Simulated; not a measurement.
# Bi2, PBE: a self-consistent calculation at fixed positions

Program: an electronic-structure code (development build), plane waves with its own PAW datasets. The cell matches entry 9009656 of the Crystallography Open Database, at 0.975 times its volume per atom.

## Input

Lengths are in Å, energies in eV and positions fractional. Keys for the starting density, mixing and convergence are left out.

```yaml
crystal:
  lattice:
    - [2.247528, 3.892829, 0.0]
    - [-2.247528, 3.892829, 0.0]
    - [-2.247528, 1.297606, 3.899413]
  atoms:
    - { symbol: Bi, position: [0.23407, 0.53186, 0.70221] }
    - { symbol: Bi, position: [0.76593, 0.46814, 0.29779] }
kpoints:
  mp_grid: { grid: [5, 6, 5], shift: [0.0, 0.0, 0.0] }
magnetization:
  spin_polarized: false
scf:
  occupations: { method: fermi_dirac }
  lower_state_search: "off"
hamiltonian:
  pseudopotentials: { kind: paw }
  xc: pbe
basis:
  ecutwfc: 420
```

## Result

- Free energy: -24793.0735 eV per cell, -12396.5367 eV per atom (its zero depends on the PAW datasets)
- Energy extrapolated to zero smearing: -24793.0674 eV per cell
- Valence electrons: 30
- k-points at the start of the run: 76
- Spin: not polarised

Electrons near each atom are the smooth valence density's integral over a sphere (radii in Å: Bi 1.40). The spheres may overlap, only waves up to 11 Å⁻¹ are summed, and the values aren't ionic charges.

| Atom | Electrons |
|---|---|
| Bi 1 | 12.83 |
| Bi 2 | 12.83 |

Long-wave Fourier components of the smooth valence density, as its integral over the cell times exp(-iG·r), in electrons:

| h k l | d, Å | Re | Im |
|---|---|---|---|
| 0 0 1 | 3.899 | -5.91 | 0.00 |
| 1 1 0 | 3.694 | 1.92 | 0.00 |
| 1 0 0 | 3.694 | 1.92 | 0.00 |
| 0 1 1 | 3.694 | 1.92 | 0.00 |
| 1 1 1 | 3.241 | -16.7 | 0.00 |
| 1 0 -1 | 3.241 | -16.7 | 0.00 |
| 0 1 0 | 3.241 | -16.7 | 0.00 |
| 0 1 2 | 2.338 | 10.5 | 0.00 |
| 1 0 1 | 2.338 | 10.5 | 0.00 |
| 1 1 -1 | 2.338 | 10.5 | 0.00 |
| 1 2 1 | 2.248 | 10.7 | 0.00 |
| 2 1 0 | 2.248 | 10.7 | 0.00 |
| 1 -1 -1 | 2.248 | 10.7 | 0.00 |
| 1 0 -2 | 2.005 | 4.20 | 0.00 |

This state isn't known to be the ground state.
